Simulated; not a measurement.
# RhO2, r2SCAN: a self-consistent calculation at fixed positions

Program: an electronic-structure code (development build), plane waves with its own PAW datasets. The cell is a crystal's, with a point defect. It was generated, and needn't be a real material.

## Input

Lengths are in Å, energies in eV and positions fractional. Keys for the starting density, mixing and convergence are left out.

```yaml
crystal:
  lattice:
    - [3.019337, 0.000143, -0.000686]
    - [-1.509544, 2.61434, -8.4e-05]
    - [-1.510709, 0.87062, 4.765923]
  atoms:
    - { symbol: Rh, position: [0.963426, 0.985891, 0.969723] }
    - { symbol: O, position: [0.259631, 0.727856, 0.757303] }
    - { symbol: O, position: [0.737194, 0.245508, 0.250008] }
kpoints:
  mp_grid: { grid: [7, 7, 4], shift: [0.5, 0.5, 0.0] }
magnetization:
  spin_polarized: false
scf:
  occupations: { method: gaussian, width: 0.0123 }
  lower_state_search: "off"
hamiltonian:
  pseudopotentials: { kind: paw }
  xc: r2scan
basis:
  ecutwfc: 500
```

## Result

- Free energy: -7548.4106 eV per cell, -2516.1369 eV per atom (its zero depends on the PAW datasets)
- Energy extrapolated to zero smearing: -7548.4104 eV per cell
- Valence electrons: 29
- k-points at the start of the run: 99
- Spin: not polarised

Electrons near each atom are the smooth valence density's integral over a sphere (radii in Å: Rh 1.40, O 0.95). The spheres may overlap, only waves up to 11 Å⁻¹ are summed, and the values aren't ionic charges.

| Atom | Electrons |
|---|---|
| Rh 1 | 16.36 |
| O 2 | 5.60 |
| O 3 | 5.45 |

Long-wave Fourier components of the smooth valence density, as its integral over the cell times exp(-iG·r), in electrons:

| h k l | d, Å | Re | Im |
|---|---|---|---|
| 0 0 1 | 4.766 | 13.6 | 2.53 |
| 1 -1 -1 | 2.572 | 9.91 | -0.48 |
| 0 1 0 | 2.572 | 8.66 | 0.78 |
| 1 0 0 | 2.572 | 8.35 | 2.05 |
| 1 0 -1 | 2.456 | 1.25 | 0.10 |
| 1 -1 0 | 2.455 | 1.23 | 1.79 |
| 0 1 1 | 2.455 | 0.91 | 1.96 |
| 0 0 2 | 2.383 | 0.66 | 3.51 |
| 1 -1 -2 | 2.111 | 13.3 | -1.90 |
| 0 1 -1 | 2.111 | 13.4 | -0.07 |
| 1 0 1 | 2.110 | 12.9 | 2.88 |
| 1 0 -2 | 1.930 | 6.41 | -0.92 |
| 1 -1 1 | 1.929 | 5.14 | 2.13 |
| 0 1 2 | 1.929 | 5.69 | 2.86 |

This state isn't known to be the ground state.
